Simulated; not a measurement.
# Cl6Br2SnCd3, a composed functional: a self-consistent calculation at fixed positions

Program: an electronic-structure code (development build), plane waves with its own PAW datasets. The cell is a known structure type with other elements put in, at an estimated volume. It was generated, and needn't be a real material.

## Input

Lengths are in Å, energies in eV and positions fractional. Keys for the starting density, mixing and convergence are left out.

```yaml
crystal:
  lattice:
    - [6.74727, 0.0, 0.0]
    - [1.053215, 6.748831, 0.0]
    - [0.895035, 0.121956, 7.277978]
  atoms:
    - { symbol: Cl, position: [0.71297, 0.69571, 0.44137] }
    - { symbol: Cl, position: [0.28703, 0.30429, 0.55863] }
    - { symbol: Cl, position: [0.84648, 0.2263, 0.49574] }
    - { symbol: Cl, position: [0.15352, 0.7737, 0.50426] }
    - { symbol: Br, position: [0.49223, 0.24783, 0.90691] }
    - { symbol: Br, position: [0.50777, 0.75217, 0.09309] }
    - { symbol: Sn, position: [0.0, 0.5, 0.5] }
    - { symbol: Cd, position: [0.66146, 0.23133, 0.16842] }
    - { symbol: Cd, position: [0.33854, 0.76867, 0.83158] }
    - { symbol: Cd, position: [0.0, 0.0, 0.0] }
    - { symbol: Cl, position: [0.09859, 0.47391, 0.19884] }
    - { symbol: Cl, position: [0.90141, 0.52609, 0.80116] }
kpoints:
  mp_grid: { grid: [3, 3, 3], shift: [0.5, 0.5, 0.5] }
magnetization:
  spin_polarized: false
scf:
  occupations: { method: fermi_dirac, width: 0.0205 }
  lower_state_search: "off"
hamiltonian:
  pseudopotentials: { kind: paw }
  xc: { exchange: r2scan, correlation: pbe }
basis:
  ecutwfc: 500
```

## Result

- Free energy: -42935.9030 eV per cell, -3577.9919 eV per atom (its zero depends on the PAW datasets)
- Energy extrapolated to zero smearing: -42935.9030 eV per cell
- Valence electrons: 130
- k-points at the start of the run: 14
- Spin: not polarised

Electrons near each atom are the smooth valence density's integral over a sphere (radii in Å: Cl 1.28, Br 1.40, Sn 1.40, Cd 1.40). The spheres may overlap, only waves up to 11 Å⁻¹ are summed, and the values aren't ionic charges.

| Atom | Electrons |
|---|---|
| Cl 1 | 6.37 |
| Cl 2 | 6.37 |
| Cl 3 | 6.34 |
| Cl 4 | 6.34 |
| Br 5 | 6.18 |
| Br 6 | 6.18 |
| Sn 7 | 12.98 |
| Cd 8 | 18.59 |
| Cd 9 | 18.59 |
| Cd 10 | 18.63 |
| Cl 11 | 6.38 |
| Cl 12 | 6.38 |

Long-wave Fourier components of the smooth valence density, as its integral over the cell times exp(-iG·r), in electrons:

| h k l | d, Å | Re | Im |
|---|---|---|---|
| 0 0 1 | 7.278 | 13.9 | 0.00 |
| 0 1 0 | 6.748 | -4.04 | 0.00 |
| 1 0 0 | 6.620 | 13.6 | 0.00 |
| 1 0 1 | 5.213 | 10.6 | 0.00 |
| 1 1 0 | 5.129 | 22.4 | 0.00 |
| 0 1 1 | 4.990 | 6.70 | 0.00 |
| 0 1 -1 | 4.907 | 49.8 | 0.00 |
| 1 0 -1 | 4.632 | -34.3 | 0.00 |
| 1 1 1 | 4.415 | 49.0 | 0.00 |
| 1 -1 0 | 4.405 | -27.4 | 0.00 |
| 1 1 -1 | 4.001 | 19.0 | 0.00 |
| 1 -1 1 | 3.886 | 6.95 | 0.00 |
| 1 -1 -1 | 3.660 | 8.19 | 0.00 |
| 0 0 2 | 3.639 | 20.4 | 0.00 |

This state isn't known to be the ground state.
